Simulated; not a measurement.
# OSm, r2SCAN +U: a self-consistent calculation at fixed positions

Program: an electronic-structure code (development build), plane waves with its own PAW datasets. The cell is a known structure type with other elements put in, then strained and with its atoms displaced. It was generated, and needn't be a real material.

## Input

Lengths are in Å, energies in eV and positions fractional. Keys for the starting density, mixing and convergence are left out.

```yaml
crystal:
  lattice:
    - [-0.055128, 2.654732, 2.574406]
    - [2.604147, -0.044687, 2.563966]
    - [2.590842, 2.630986, -0.031382]
  atoms:
    - { symbol: O, position: [0.039797, 0.048358, 0.984439] }
    - { symbol: Sm, position: [0.420604, 0.513232, 0.599557] }
kpoints:
  mp_grid: { grid: [6, 6, 6], shift: [0.0, 0.0, 0.5] }
magnetization:
  spin_polarized: false
scf:
  occupations: { method: gaussian, width: 0.0356 }
hamiltonian:
  pseudopotentials: { kind: paw }
  xc: r2scan
  hubbard:
    projectors: all-electron-ortho-atomic
    sites: [{ species: Sm, l: f, u_eff: 7.33 }]
basis:
  ecutwfc: 500
```

## Result

- Free energy: -8823.9243 eV per cell, -4411.9621 eV per atom (its zero depends on the PAW datasets)
- Energy extrapolated to zero smearing: -8823.9243 eV per cell
- Valence electrons: 22
- k-points at the start of the run: 108
- Spin: not polarised

Electrons near each atom are the smooth valence density's integral over a sphere (radii in Å: O 0.95, Sm 1.40). The spheres may overlap, only waves up to 11 Å⁻¹ are summed, and the values aren't ionic charges.

| Atom | Electrons |
|---|---|
| O 1 | 5.67 |
| Sm 2 | 13.94 |

Eigenvalues of the Hubbard occupation matrices (for one spin):

- Sm 2 4f: 0.00 0.00 0.00 0.01 0.98 0.99 0.99

Long-wave Fourier components of the smooth valence density, as its integral over the cell times exp(-iG·r), in electrons:

| h k l | d, Å | Re | Im |
|---|---|---|---|
| 1 0 0 | 3.064 | -3.46 | -5.46 |
| 0 1 0 | 3.047 | -4.54 | -0.63 |
| 0 0 1 | 3.029 | -2.69 | 5.68 |
| 1 1 1 | 2.980 | -4.53 | -0.16 |
| 1 0 1 | 2.664 | 12.0 | -1.64 |
| 0 1 1 | 2.624 | 9.98 | -5.89 |
| 1 1 0 | 2.585 | 10.4 | 0.87 |
| 1 -1 0 | 1.894 | 6.72 | 2.76 |
| 0 1 -1 | 1.863 | 6.39 | 1.30 |
| 1 0 -1 | 1.857 | 4.52 | 3.18 |
| 2 1 1 | 1.847 | 6.33 | -0.45 |
| 1 1 2 | 1.846 | 5.49 | -4.27 |
| 1 2 1 | 1.827 | 6.05 | -3.06 |
| 1 -1 1 | 1.613 | -1.24 | 0.43 |

This state isn't known to be the ground state.
